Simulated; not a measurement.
# NiCl, a composed functional: a self-consistent calculation at fixed positions

Program: an electronic-structure code (development build), plane waves with its own PAW datasets. The cell is a known structure type with other elements put in, at an estimated volume. It was generated, and needn't be a real material.

## Input

Lengths are in Å, energies in eV and positions fractional. Keys for the starting density, mixing and convergence are left out.

```yaml
crystal:
  lattice:
    - [0.0, 2.58665677, 2.58665677]
    - [2.58665677, 0.0, 2.58665677]
    - [2.58665677, 2.58665677, 0.0]
  atoms:
    - { symbol: Ni, position: [0.5, 0.5, 0.5], spin: 2.0 }
    - { symbol: Cl, position: [0.0, 0.0, 0.0] }
kpoints:
  mp_grid: { grid: [6, 6, 6], shift: [0, 0, 0] }
magnetization:
  spin_polarized: true
scf:
  occupations: { method: fermi_dirac }
hamiltonian:
  pseudopotentials: { kind: paw }
  xc:
    exchange: pbe
    correlation: pbe
    exx: [{ coeff: 0.242, omega: 0.576 }, { coeff: 0.065 }]
basis:
  ecutwfc: 420
```

## Result

- Free energy: -6918.7576 eV per cell, -3459.3788 eV per atom (its zero depends on the PAW datasets)
- Energy extrapolated to zero smearing: -6918.7568 eV per cell
- Valence electrons: 25
- k-points at the start of the run: 16
- Spin: collinear
- Total spin moment of the cell: about 1.0 μB

Electrons near each atom are the smooth valence density's integral over a sphere (radii in Å: Ni 1.38, Cl 1.28). The spheres may overlap, only waves up to 11 Å⁻¹ are summed, and the values aren't ionic charges. The spin moments are the program's own, from other spheres that don't overlap.

| Atom | Electrons | Spin moment, μB |
|---|---|---|
| Ni 1 | 17.07 | 0.97 |
| Cl 2 | 6.27 | 0.03 |

Long-wave Fourier components of the smooth valence density, as its integral over the cell times exp(-iG·r), in electrons:

| h k l | d, Å | Re | Im |
|---|---|---|---|
| 0 0 1 | 2.987 | -10.1 | 0.00 |
| 0 1 0 | 2.987 | -10.1 | 0.00 |
| 1 0 0 | 2.987 | -10.1 | 0.00 |
| 1 1 1 | 2.987 | -10.1 | 0.00 |
| 0 1 1 | 2.587 | 15.3 | 0.00 |
| 1 0 1 | 2.587 | 15.5 | 0.00 |
| 1 1 0 | 2.587 | 15.3 | 0.00 |
| 0 1 -1 | 1.829 | 10.9 | 0.00 |
| 1 0 -1 | 1.829 | 10.7 | 0.00 |
| 1 1 2 | 1.829 | 10.9 | 0.00 |
| 1 2 1 | 1.829 | 10.7 | 0.00 |
| 1 -1 0 | 1.829 | 10.9 | 0.00 |
| 2 1 1 | 1.829 | 10.9 | 0.00 |
| 0 1 2 | 1.560 | -7.97 | 0.00 |

This state isn't known to be the ground state.
